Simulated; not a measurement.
# NiMn3N, r2SCAN: a self-consistent calculation at fixed positions

Program: an electronic-structure code (development build), plane waves with its own PAW datasets. The cell is strained, with displaced atoms. It was generated, and needn't be a real material.

## Input

Lengths are in Å, energies in eV and positions fractional. Keys for the starting density, mixing and convergence are left out.

```yaml
crystal:
  lattice:
    - [3.892833, 0.039544, -0.007214]
    - [0.039544, 3.915483, -0.000917]
    - [-0.007214, -0.000917, 3.829682]
  atoms:
    - { symbol: Ni, position: [0.990345, 0.022342, 0.018232] }
    - { symbol: Mn, position: [0.012974, 0.486791, 0.531575] }
    - { symbol: Mn, position: [0.538138, 0.031491, 0.494764] }
    - { symbol: Mn, position: [0.506126, 0.471924, 0.967568] }
    - { symbol: "N", position: [0.479035, 0.506758, 0.493229] }
kpoints:
  mp_grid: { grid: [5, 5, 5], shift: [0.0, 0.0, 0.0] }
magnetization:
  spin_polarized: false
scf:
  occupations: { method: tetrahedron }
  lower_state_search: "off"
hamiltonian:
  pseudopotentials: { kind: paw }
  xc: r2scan
basis:
  ecutwfc: 500
```

## Result

- Free energy: -17939.8313 eV per cell, -3587.9663 eV per atom (its zero depends on the PAW datasets)
- Valence electrons: 68
- k-points at the start of the run: 63
- Spin: not polarised

Electrons near each atom are the smooth valence density's integral over a sphere (radii in Å: Ni 1.38, Mn 1.40, N 1.02). The spheres may overlap, only waves up to 11 Å⁻¹ are summed, and the values aren't ionic charges.

| Atom | Electrons |
|---|---|
| Ni 1 | 17.57 |
| Mn 2 | 15.04 |
| Mn 3 | 14.98 |
| Mn 4 | 15.12 |
| N 5 | 5.26 |

Long-wave Fourier components of the smooth valence density, as the integral over the cell of the density times exp(-iG·r), in electrons:

| h k l | d, Å | Re | Im |
|---|---|---|---|
| 0 1 0 | 3.915 | -0.79 | -7.45 |
| 1 0 0 | 3.892 | -0.30 | 2.73 |
| 0 0 1 | 3.830 | -0.68 | 2.50 |
| 1 1 0 | 2.789 | 7.10 | 4.86 |
| 0 1 -1 | 2.738 | 6.11 | 4.69 |
| 0 1 1 | 2.737 | 6.60 | -6.45 |
| 1 0 -1 | 2.735 | 6.03 | 1.16 |
| 1 -1 0 | 2.733 | 5.85 | 3.07 |
| 1 0 1 | 2.725 | 6.48 | -1.07 |
| 1 1 -1 | 2.257 | 32.9 | -2.44 |
| 1 1 1 | 2.251 | 32.4 | -4.68 |
| 1 -1 -1 | 2.227 | 32.4 | -0.51 |
| 1 -1 1 | 2.222 | 33.1 | -2.64 |
| 0 2 0 | 1.957 | 32.6 | -2.17 |

This state isn't known to be the ground state. Spin polarisation was switched off, and a magnetic state may lie much lower.
